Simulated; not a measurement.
# SnFe3N, PBE +U: a self-consistent calculation at fixed positions

Program: an electronic-structure code (development build), plane waves with its own PAW datasets. The cell is a known structure type with other elements put in, at an estimated volume. It was generated, and needn't be a real material.

## Input

Lengths are in Å, energies in eV and positions fractional. Keys for the starting density, mixing and convergence are left out.

```yaml
crystal:
  lattice:
    - [3.92191, 0.0, 0.0]
    - [0.0, 3.92191, 0.0]
    - [0.0, 0.0, 3.92191]
  atoms:
    - { symbol: Sn, position: [0.0, 0.0, 0.0], spin: 0.0 }
    - { symbol: Fe, position: [0.0, 0.5, 0.5], spin: 4.0 }
    - { symbol: Fe, position: [0.5, 0.0, 0.5], spin: -4.0 }
    - { symbol: Fe, position: [0.5, 0.5, 0.0], spin: 4.0 }
    - { symbol: "N", position: [0.5, 0.5, 0.5], spin: 0.0 }
kpoints:
  mp_grid: { grid: [5, 5, 5], shift: [0.5, 0.5, 0.5] }
magnetization:
  spin_polarized: true
scf:
  occupations: { method: fermi_dirac }
hamiltonian:
  pseudopotentials: { kind: paw }
  xc: pbe
  hubbard:
    projectors: all-electron-ortho-atomic
    sites: [{ species: Fe, l: d, u_eff: 5.36 }]
    double_counting: amf
basis:
  ecutwfc: 420
```

## Result

- Free energy: -19854.6649 eV per cell, -3970.9330 eV per atom (its zero depends on the PAW datasets)
- Energy extrapolated to zero smearing: -19854.6455 eV per cell
- Valence electrons: 67
- k-points at the start of the run: 63 (the crystal's symmetry wasn't imposed)
- Spin: collinear
- Total spin moment of the cell: about -0.7 μB

Electrons near each atom are the smooth valence density's integral over a sphere (radii in Å: Sn 1.40, Fe 1.40, N 1.02). The spheres may overlap, only waves up to 11 Å⁻¹ are summed, and the values aren't ionic charges. The spin moments are the program's own, from other spheres that don't overlap.

| Atom | Electrons | Spin moment, μB |
|---|---|---|
| Sn 1 | 12.53 | 0.00 |
| Fe 2 | 16.07 | 0.29 |
| Fe 3 | 16.08 | -0.96 |
| Fe 4 | 16.07 | 0.29 |
| N 5 | 5.18 | -0.29 |

Long-wave Fourier components of the smooth valence density, as its integral over the cell times exp(-iG·r), in electrons:

| h k l | d, Å | Re | Im |
|---|---|---|---|
| 0 0 1 | 3.922 | -7.01 | 0.00 |
| 0 1 0 | 3.922 | -6.97 | 0.00 |
| 1 0 0 | 3.922 | -7.01 | 0.00 |
| 0 1 1 | 2.773 | -0.17 | 0.00 |
| 0 1 -1 | 2.773 | -0.18 | 0.00 |
| 1 0 1 | 2.773 | -0.21 | 0.00 |
| 1 0 -1 | 2.773 | -0.18 | 0.00 |
| 1 1 0 | 2.773 | -0.17 | 0.00 |
| 1 -1 0 | 2.773 | -0.18 | 0.00 |
| 1 1 1 | 2.264 | 31.8 | 0.00 |
| 1 1 -1 | 2.264 | 31.8 | 0.00 |
| 1 -1 1 | 2.264 | 31.7 | 0.00 |
| 1 -1 -1 | 2.264 | 31.8 | 0.00 |
| 0 0 2 | 1.961 | 31.8 | 0.00 |

This state isn't known to be the ground state.
